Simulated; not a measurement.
# SrB6, a composed functional: a self-consistent calculation at fixed positions

Program: an electronic-structure code (development build), plane waves with its own PAW datasets. The cell is a known structure type with other elements put in, at an estimated volume, with no exact symmetry. It was generated, and needn't be a real material.

## Input

Lengths are in Å, energies in eV and positions fractional. Keys for the starting density, mixing and convergence are left out.

```yaml
crystal:
  lattice:
    - [3.98871203, 0.13845856, -0.02079752]
    - [0.13845856, 4.13329263, -0.06228177]
    - [-0.02079752, -0.06228177, 4.17635265]
  atoms:
    - { symbol: Sr, position: [0.020056, 0.97412, 0.966032] }
    - { symbol: B, position: [0.490347, 0.483842, 0.265839] }
    - { symbol: B, position: [0.533022, 0.440801, 0.812909] }
    - { symbol: B, position: [0.180409, 0.459257, 0.502747] }
    - { symbol: B, position: [0.79725, 0.512364, 0.469886] }
    - { symbol: B, position: [0.502099, 0.205375, 0.452276] }
    - { symbol: B, position: [0.494172, 0.754212, 0.542534] }
kpoints:
  mp_grid: { grid: [5, 5, 4], shift: [0.0, 0.0, 0.5] }
magnetization:
  spin_polarized: false
scf:
  occupations: { method: fermi_dirac, width: 0.01 }
  lower_state_search: "off"
hamiltonian:
  pseudopotentials: { kind: paw }
  xc:
    exchange: { pbe: { weight: 1.0, kappa: 0.976, mu: 0.1117 } }
    correlation: pbe
basis:
  ecutwfc: 420
```

## Result

- Free energy: -4387.1253 eV per cell, -626.7322 eV per atom (its zero depends on the PAW datasets)
- Energy extrapolated to zero smearing: -4387.1253 eV per cell
- Valence electrons: 28
- k-points at the start of the run: 50
- Spin: not polarised

Electrons near each atom are the smooth valence density's integral over a sphere (radii in Å: Sr 1.40, B 1.15). The spheres may overlap, only waves up to 11 Å⁻¹ are summed, and the values aren't ionic charges.

| Atom | Electrons |
|---|---|
| Sr 1 | 8.13 |
| B 2 | 4.36 |
| B 3 | 3.24 |
| B 4 | 3.84 |
| B 5 | 4.10 |
| B 6 | 3.86 |
| B 7 | 3.74 |

Long-wave Fourier components of the smooth valence density, as its integral over the cell times exp(-iG·r), in electrons:

| h k l | d, Å | Re | Im |
|---|---|---|---|
| 0 0 1 | 4.175 | -1.25 | 0.76 |
| 0 1 0 | 4.125 | -1.11 | -0.20 |
| 1 0 0 | 3.982 | -0.40 | -0.44 |
| 0 1 -1 | 2.978 | 7.07 | -0.66 |
| 1 1 0 | 2.967 | 5.62 | 0.34 |
| 1 0 -1 | 2.894 | 5.51 | -1.60 |
| 0 1 1 | 2.892 | 5.66 | 2.05 |
| 1 0 1 | 2.869 | 5.57 | 0.66 |
| 1 -1 0 | 2.772 | 5.35 | -1.89 |
| 1 1 -1 | 2.451 | 4.60 | -0.32 |
| 1 1 1 | 2.388 | 5.05 | 1.03 |
| 1 -1 1 | 2.324 | 3.63 | -0.61 |
| 1 -1 -1 | 2.295 | 3.75 | -1.46 |
| 0 0 2 | 2.087 | 3.54 | 1.98 |

This state isn't known to be the ground state.
